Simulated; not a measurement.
# Te8Sc4, PBE: a self-consistent calculation at fixed positions

Program: an electronic-structure code (development build), plane waves with its own PAW datasets. The cell is a known structure type with other elements put in, then strained and with its atoms displaced. It was generated, and needn't be a real material.

## Input

Lengths are in Å, energies in eV and positions fractional. Keys for the starting density, mixing and convergence are left out.

```yaml
crystal:
  lattice:
    - [6.462024, 0.032644, 0.001762]
    - [0.01789, 3.644491, 0.021298]
    - [-0.962688, 0.080013, 14.231832]
  atoms:
    - { symbol: Te, position: [0.477841, 0.825318, 0.367099] }
    - { symbol: Te, position: [0.453834, 0.134224, 0.64997] }
    - { symbol: Te, position: [0.614615, 0.252903, 0.106064] }
    - { symbol: Te, position: [0.430973, 0.771792, 0.870397] }
    - { symbol: Te, position: [0.023908, 0.791847, 0.159803] }
    - { symbol: Te, position: [0.887392, 0.208396, 0.870622] }
    - { symbol: Sc, position: [0.327973, 0.661088, 0.508078] }
    - { symbol: Sc, position: [0.685705, 0.257551, 0.484152] }
    - { symbol: Te, position: [0.046816, 0.235336, 0.397552] }
    - { symbol: Te, position: [0.897332, 0.758452, 0.61483] }
    - { symbol: Sc, position: [0.192594, 0.255354, 0.020533] }
    - { symbol: Sc, position: [0.76658, 0.704873, 0.988689] }
kpoints:
  mp_grid: { grid: [3, 5, 2], shift: [0.0, 0.0, 0.0] }
magnetization:
  spin_polarized: false
scf:
  occupations: { method: fermi_dirac, width: 0.0113 }
  lower_state_search: "off"
hamiltonian:
  pseudopotentials: { kind: paw }
  xc: pbe
basis:
  ecutwfc: 420
```

## Result

- Free energy: -64388.1061 eV per cell, -5365.6755 eV per atom (its zero depends on the PAW datasets)
- Energy extrapolated to zero smearing: -64388.1043 eV per cell
- Valence electrons: 172
- k-points at the start of the run: 16
- Spin: not polarised

Electrons near each atom are the smooth valence density's integral over a sphere (radii in Å: Te 1.40, Sc 1.40). The spheres may overlap, only waves up to 11 Å⁻¹ are summed, and the values aren't ionic charges.

| Atom | Electrons |
|---|---|
| Te 1 | 14.39 |
| Te 2 | 14.15 |
| Te 3 | 14.23 |
| Te 4 | 14.07 |
| Te 5 | 14.11 |
| Te 6 | 14.27 |
| Sc 7 | 9.98 |
| Sc 8 | 9.84 |
| Te 9 | 14.17 |
| Te 10 | 14.05 |
| Sc 11 | 9.48 |
| Sc 12 | 10.03 |

Long-wave Fourier components of the smooth valence density, as its integral over the cell times exp(-iG·r), in electrons:

| h k l | d, Å | Re | Im |
|---|---|---|---|
| 0 0 1 | 14.231 | -1.82 | 0.74 |
| 0 0 2 | 7.116 | 33.8 | 1.76 |
| 1 0 0 | 6.447 | -5.30 | 9.75 |
| 1 0 -1 | 6.027 | 13.1 | 17.1 |
| 1 0 1 | 5.729 | 3.05 | 1.23 |
| 1 0 -2 | 4.946 | -8.73 | 9.11 |
| 0 0 3 | 4.744 | -3.83 | -4.36 |
| 1 0 2 | 4.625 | 5.91 | 0.77 |
| 1 0 -3 | 3.950 | -2.07 | -9.66 |
| 1 0 3 | 3.704 | -11.8 | 1.23 |
| 0 1 0 | 3.644 | 14.2 | 0.13 |
| 0 0 4 | 3.558 | -49.5 | 8.11 |
| 0 1 1 | 3.540 | -3.00 | -0.56 |
| 0 1 -1 | 3.520 | -2.11 | -5.42 |

This state isn't known to be the ground state.
